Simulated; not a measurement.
# LaCuGa3, a composed functional: a self-consistent calculation at fixed positions

Program: an electronic-structure code (development build), plane waves with its own PAW datasets. The cell is strained, with displaced atoms. It was generated, and needn't be a real material.

## Input

Lengths are in Å, energies in eV and positions fractional. Keys for the starting density, mixing and convergence are left out.

```yaml
crystal:
  lattice:
    - [0.00788, 4.275275, -0.013416]
    - [4.377929, 0.00788, -0.022038]
    - [2.21978, 2.157939, -5.260733]
  atoms:
    - { symbol: La, position: [0.128975, 0.146722, 0.748282] }
    - { symbol: Cu, position: [0.52228, 0.544219, 0.950709] }
    - { symbol: Ga, position: [0.884313, 0.372339, 0.235352] }
    - { symbol: Ga, position: [0.375466, 0.865361, 0.256952] }
    - { symbol: Ga, position: [0.758483, 0.780089, 0.49539] }
kpoints:
  mp_grid: { grid: [3, 3, 2], shift: [0, 0, 0] }
magnetization:
  spin_polarized: false
scf:
  occupations: { method: fermi_dirac, width: 0.0279 }
hamiltonian:
  pseudopotentials: { kind: paw }
  xc: { preset: r2scan0, exx: 0.291 }
basis:
  ecutwfc: 500
```

## Result

The hybrid ran on the mesh above. Its free energy and density were then corrected to a 5×5×4 mesh, by adding the change that an r2SCAN run showed between the two meshes.

- Free energy: -24262.8083 eV per cell, -4852.5617 eV per atom (its zero depends on the PAW datasets)
- Valence electrons: 69
- k-points at the start of the run: 10
- Spin: not polarised

Electrons near each atom are the smooth valence density's integral over a sphere (radii in Å: La 1.40, Cu 1.40, Ga 1.40). The spheres may overlap, only waves up to 11 Å⁻¹ are summed, and the values aren't ionic charges.

| Atom | Electrons |
|---|---|
| La 1 | 8.10 |
| Cu 2 | 18.66 |
| Ga 3 | 12.09 |
| Ga 4 | 12.09 |
| Ga 5 | 12.32 |

Long-wave Fourier components of the smooth valence density, as its integral over the cell times exp(-iG·r), in electrons:

| h k l | d, Å | Re | Im |
|---|---|---|---|
| 0 0 1 | 5.243 | 5.67 | -10.1 |
| 0 1 1 | 4.054 | -13.9 | -7.96 |
| 0 1 0 | 4.025 | -10.5 | 10.4 |
| 1 0 1 | 3.967 | -11.5 | -8.52 |
| 1 0 0 | 3.950 | -11.2 | 8.04 |
| 1 1 1 | 3.064 | 9.21 | -4.76 |
| 1 -1 0 | 3.053 | 9.30 | 5.01 |
| 0 1 2 | 2.745 | -15.6 | 7.74 |
| 0 1 -1 | 2.718 | -17.2 | -3.68 |
| 1 0 2 | 2.714 | -13.3 | 3.16 |
| 1 0 -1 | 2.698 | -14.3 | -3.57 |
| 1 1 2 | 2.659 | 4.61 | 24.3 |
| 1 -1 -1 | 2.641 | 3.83 | -23.0 |
| 1 -1 1 | 2.635 | 4.42 | 24.3 |

This state isn't known to be the ground state.
